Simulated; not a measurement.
# AgRh2Si2, a composed functional: a self-consistent calculation at fixed positions

Program: an electronic-structure code (development build), plane waves with its own PAW datasets. The cell is a known structure type with other elements put in, at an estimated volume. It was generated, and needn't be a real material.

## Input

Lengths are in Å, energies in eV and positions fractional. Keys for the starting density, mixing and convergence are left out.

```yaml
crystal:
  lattice:
    - [0.0, 3.875544, 0.0]
    - [3.875544, 0.0, 0.0]
    - [1.937772, 1.937772, -4.773242]
  atoms:
    - { symbol: Ag, position: [0.0, 0.0, 0.0] }
    - { symbol: Rh, position: [0.75, 0.25, 0.5] }
    - { symbol: Rh, position: [0.25, 0.75, 0.5] }
    - { symbol: Si, position: [0.377, 0.377, 0.246] }
    - { symbol: Si, position: [0.623, 0.623, 0.754] }
kpoints:
  mp_grid: { grid: [5, 5, 4], shift: [0.0, 0.0, 0.5] }
magnetization:
  spin_polarized: false
scf:
  occupations: { method: fermi_dirac }
  lower_state_search: "off"
hamiltonian:
  pseudopotentials: { kind: paw }
  xc: { exchange: rpw86, correlation: lyp }
basis:
  ecutwfc: 420
```

## Result

- Free energy: -21818.7744 eV per cell, -4363.7549 eV per atom (its zero depends on the PAW datasets)
- Energy extrapolated to zero smearing: -21818.7336 eV per cell
- Valence electrons: 61
- k-points at the start of the run: 30
- Spin: not polarised

Electrons near each atom are the smooth valence density's integral over a sphere (radii in Å: Ag 1.40, Rh 1.40, Si 1.40). The spheres may overlap, only waves up to 11 Å⁻¹ are summed, and the values aren't ionic charges.

| Atom | Electrons |
|---|---|
| Ag 1 | 18.05 |
| Rh 2 | 16.88 |
| Rh 3 | 16.88 |
| Si 4 | 4.28 |
| Si 5 | 4.28 |

Long-wave Fourier components of the smooth valence density, as its integral over the cell times exp(-iG·r), in electrons:

| h k l | d, Å | Re | Im |
|---|---|---|---|
| 0 0 1 | 4.773 | -12.0 | 0.00 |
| 0 1 0 | 3.591 | 11.7 | 0.00 |
| 0 1 1 | 3.591 | 11.7 | 0.00 |
| 1 0 0 | 3.591 | 11.7 | 0.00 |
| 1 0 1 | 3.591 | 11.7 | 0.00 |
| 1 1 1 | 2.740 | -6.33 | 0.00 |
| 1 -1 0 | 2.740 | -6.33 | 0.00 |
| 0 1 -1 | 2.459 | 11.5 | 0.00 |
| 1 0 -1 | 2.459 | 11.5 | 0.00 |
| 0 1 2 | 2.459 | 11.5 | 0.00 |
| 1 0 2 | 2.459 | 11.5 | 0.00 |
| 0 0 2 | 2.387 | 26.5 | 0.00 |
| 1 1 0 | 2.377 | 27.3 | 0.00 |
| 1 1 2 | 2.377 | 27.3 | 0.00 |

This state isn't known to be the ground state.
